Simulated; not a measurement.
# F4S2Sc4, a composed functional: a self-consistent calculation at fixed positions

Program: an electronic-structure code (development build), plane waves with its own PAW datasets. The cell is a known structure type with other elements put in, then strained and with its atoms displaced. It was generated, and needn't be a real material.

## Input

Lengths are in Å, energies in eV and positions fractional. Keys for the starting density, mixing and convergence are left out.

```yaml
crystal:
  lattice:
    - [1.813934, 3.159047, -0.011625]
    - [-1.807744, 3.155474, 0.02216]
    - [-0.120172, 0.021636, 12.903017]
  atoms:
    - { symbol: F, position: [0.299477, 0.303561, 0.056602] }
    - { symbol: F, position: [0.675164, 0.628001, 0.575508] }
    - { symbol: F, position: [0.307064, 0.322962, 0.420337] }
    - { symbol: F, position: [0.712352, 0.644464, 0.922323] }
    - { symbol: S, position: [0.032595, 0.963723, 0.245454] }
    - { symbol: S, position: [0.984305, 0.997341, 0.757563] }
    - { symbol: Sc, position: [0.302594, 0.344526, 0.882145] }
    - { symbol: Sc, position: [0.651091, 0.706939, 0.402081] }
    - { symbol: Sc, position: [0.368399, 0.329892, 0.602671] }
    - { symbol: Sc, position: [0.697595, 0.650411, 0.088906] }
kpoints:
  mp_grid: { grid: [6, 6, 2], shift: [0.5, 0.5, 0.5] }
magnetization:
  spin_polarized: false
scf:
  occupations: { method: gaussian, width: 0.0231 }
  lower_state_search: "off"
hamiltonian:
  pseudopotentials: { kind: paw }
  xc: { exchange: r2scan, correlation: pbesol }
total_charge: 2
basis:
  ecutwfc: 500
```

## Result

- Free energy: -13675.9702 eV per cell, -1367.5970 eV per atom (its zero depends on the PAW datasets)
- Energy extrapolated to zero smearing: -13675.9695 eV per cell
- Valence electrons: 82
- k-points at the start of the run: 36
- Spin: not polarised

Electrons near each atom are the smooth valence density's integral over a sphere (radii in Å: F 0.96, S 1.32, Sc 1.40). The spheres may overlap, only waves up to 11 Å⁻¹ are summed, and the values aren't ionic charges.

| Atom | Electrons |
|---|---|
| F 1 | 6.82 |
| F 2 | 6.82 |
| F 3 | 6.81 |
| F 4 | 6.83 |
| S 5 | 5.20 |
| S 6 | 5.37 |
| Sc 7 | 9.60 |
| Sc 8 | 9.51 |
| Sc 9 | 9.50 |
| Sc 10 | 9.52 |

Long-wave Fourier components of the smooth valence density, as its integral over the cell times exp(-iG·r), in electrons:

| h k l | d, Å | Re | Im |
|---|---|---|---|
| 0 0 1 | 12.901 | 0.48 | 2.40 |
| 0 0 2 | 6.451 | 16.3 | 2.28 |
| 0 0 3 | 4.300 | 0.57 | -0.99 |
| 0 0 4 | 3.225 | -20.7 | -4.22 |
| 1 1 0 | 3.157 | -21.7 | -0.75 |
| 1 0 0 | 3.144 | -14.1 | 0.05 |
| 0 1 0 | 3.139 | -18.2 | -0.70 |
| 1 1 1 | 3.069 | -8.58 | 0.33 |
| 1 0 -1 | 3.065 | 1.51 | 1.04 |
| 1 1 -1 | 3.064 | 2.21 | -2.42 |
| 0 1 1 | 3.062 | 4.70 | -3.04 |
| 1 0 1 | 3.045 | 7.65 | -0.77 |
| 0 1 -1 | 3.037 | -6.55 | 2.40 |
| 1 0 -2 | 2.842 | -14.6 | 0.84 |

This state isn't known to be the ground state.
